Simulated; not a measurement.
# Te4V2Li2, r2SCAN: a self-consistent calculation at fixed positions

Program: an electronic-structure code (development build), plane waves with its own PAW datasets. The cell is a known structure type with other elements put in, at an estimated volume. It was generated, and needn't be a real material.

## Input

Lengths are in Å, energies in eV and positions fractional. Keys for the starting density, mixing and convergence are left out.

```yaml
crystal:
  lattice:
    - [0.0, 6.268608, 0.0]
    - [6.268608, 0.0, 0.0]
    - [3.134304, 3.134304, -5.768734]
  atoms:
    - { symbol: Te, position: [0.375, 0.35577, 0.75] }
    - { symbol: Te, position: [0.64423, 0.125, 0.25] }
    - { symbol: Te, position: [0.875, 0.89423, 0.75] }
    - { symbol: Te, position: [0.10577, 0.625, 0.25] }
    - { symbol: V, position: [0.0, 0.0, 0.0], spin: 2.0 }
    - { symbol: V, position: [0.75, 0.25, 0.5], spin: 2.0 }
    - { symbol: Li, position: [0.5, 0.5, 0.0] }
    - { symbol: Li, position: [0.25, 0.75, 0.5] }
kpoints:
  mp_grid: { grid: [3, 3, 3], shift: [0.0, 0.0, 0.5] }
magnetization:
  spin_polarized: true
scf:
  occupations: { method: fermi_dirac }
hamiltonian:
  pseudopotentials: { kind: paw }
  xc: r2scan
basis:
  ecutwfc: 500
```

## Result

- Free energy: -34228.5402 eV per cell, -4278.5675 eV per atom (its zero depends on the PAW datasets)
- Energy extrapolated to zero smearing: -34228.5171 eV per cell
- Valence electrons: 96
- k-points at the start of the run: 6
- Spin: collinear
- Total spin moment of the cell: about 4.0 μB

Electrons near each atom are the smooth valence density's integral over a sphere (radii in Å: Te 1.40, V 1.40, Li 1.40). The spheres may overlap, only waves up to 11 Å⁻¹ are summed, and the values aren't ionic charges. The spin moments are the program's own, from other spheres that don't overlap.

| Atom | Electrons | Spin moment, μB |
|---|---|---|
| Te 1 | 14.30 | -0.08 |
| Te 2 | 14.30 | -0.08 |
| Te 3 | 14.30 | -0.08 |
| Te 4 | 14.30 | -0.08 |
| V 5 | 12.10 | 1.96 |
| V 6 | 12.10 | 1.96 |
| Li 7 | 2.70 | 0.00 |
| Li 8 | 2.70 | 0.00 |

Long-wave Fourier components of the smooth valence density, as its integral over the cell times exp(-iG·r), in electrons:

| h k l | d, Å | Re | Im |
|---|---|---|---|
| 0 1 0 | 5.508 | 10.9 | -10.9 |
| 0 1 1 | 5.508 | 10.9 | 10.9 |
| 1 0 0 | 5.508 | 10.9 | 10.9 |
| 1 0 1 | 5.508 | 10.9 | -10.9 |
| 1 1 0 | 3.515 | 22.3 | 42.5 |
| 1 1 2 | 3.515 | 22.3 | -42.5 |
| 1 -1 1 | 3.515 | 22.3 | 42.5 |
| 1 -1 -1 | 3.515 | 22.3 | -42.5 |
| 0 1 2 | 3.278 | 5.13 | -5.13 |
| 0 1 -1 | 3.278 | 5.13 | 5.13 |
| 1 0 2 | 3.278 | 5.13 | 5.13 |
| 1 0 -1 | 3.278 | 5.13 | -5.13 |
| 0 2 1 | 3.134 | -17.6 | 0.00 |
| 2 0 1 | 3.134 | -17.6 | 0.00 |

This state isn't known to be the ground state.
